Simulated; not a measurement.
# Sr2Ni2O4, a composed functional: a self-consistent calculation at fixed positions

Program: an electronic-structure code (development build), plane waves with its own PAW datasets. The cell matches entry 2002309 of the Crystallography Open Database, at 0.985 times its volume per atom.

## Input

Lengths are in Å, energies in eV and positions fractional. Keys for the starting density, mixing and convergence are left out.

```yaml
crystal:
  lattice:
    - [3.563277, 0.0, 0.0]
    - [1.781638, -8.14051, 0.0]
    - [0.0, 0.0, -3.895624]
  atoms:
    - { symbol: Sr, position: [0.331, 0.338, 0.75] }
    - { symbol: Sr, position: [0.669, 0.662, 0.25] }
    - { symbol: Ni, position: [0.061, 0.878, 0.75] }
    - { symbol: Ni, position: [0.939, 0.122, 0.25] }
    - { symbol: O, position: [0.945, 0.11, 0.75] }
    - { symbol: O, position: [0.055, 0.89, 0.25] }
    - { symbol: O, position: [0.181, 0.638, 0.75] }
    - { symbol: O, position: [0.819, 0.362, 0.25] }
kpoints:
  mp_grid: { grid: [5, 3, 5], shift: [0.0, 0.5, 0.5] }
magnetization:
  spin_polarized: false
scf:
  occupations: { method: fermi_dirac }
  lower_state_search: "off"
hamiltonian:
  pseudopotentials: { kind: paw }
  xc: { exchange: { b88: 0.15, pbe: 0.85 }, correlation: pbesol }
total_charge: -1
basis:
  ecutwfc: 420
```

## Result

- Free energy: -21068.8394 eV per cell, -2633.6049 eV per atom (its zero depends on the PAW datasets)
- Energy extrapolated to zero smearing: -21068.7788 eV per cell
- Valence electrons: 81
- k-points at the start of the run: 24
- Spin: not polarised

Electrons near each atom are the smooth valence density's integral over a sphere (radii in Å: Sr 1.40, Ni 1.38, O 0.95). The spheres may overlap, only waves up to 11 Å⁻¹ are summed, and the values aren't ionic charges.

| Atom | Electrons |
|---|---|
| Sr 1 | 8.21 |
| Sr 2 | 8.21 |
| Ni 3 | 18.26 |
| Ni 4 | 18.26 |
| O 5 | 5.72 |
| O 6 | 5.72 |
| O 7 | 5.68 |
| O 8 | 5.68 |

Long-wave Fourier components of the smooth valence density, as its integral over the cell times exp(-iG·r), in electrons:

| h k l | d, Å | Re | Im |
|---|---|---|---|
| 0 1 0 | 8.140 | 17.1 | 0.00 |
| 0 2 0 | 4.070 | -4.28 | 0.00 |
| 0 1 1 | 3.514 | -12.1 | 0.00 |
| 0 1 -1 | 3.514 | 12.1 | 0.00 |
| 1 0 0 | 3.481 | 34.6 | 0.00 |
| 1 1 0 | 3.481 | 34.6 | 0.00 |
| 1 2 0 | 2.979 | 16.0 | 0.00 |
| 1 -1 0 | 2.979 | 16.0 | 0.00 |
| 0 2 1 | 2.814 | -17.0 | 0.00 |
| 0 2 -1 | 2.814 | 17.0 | 0.00 |
| 0 3 0 | 2.713 | -5.99 | 0.00 |
| 1 0 1 | 2.596 | 20.8 | 0.00 |
| 1 0 -1 | 2.596 | -20.8 | 0.00 |
| 1 1 1 | 2.596 | -20.8 | 0.00 |

This state isn't known to be the ground state.
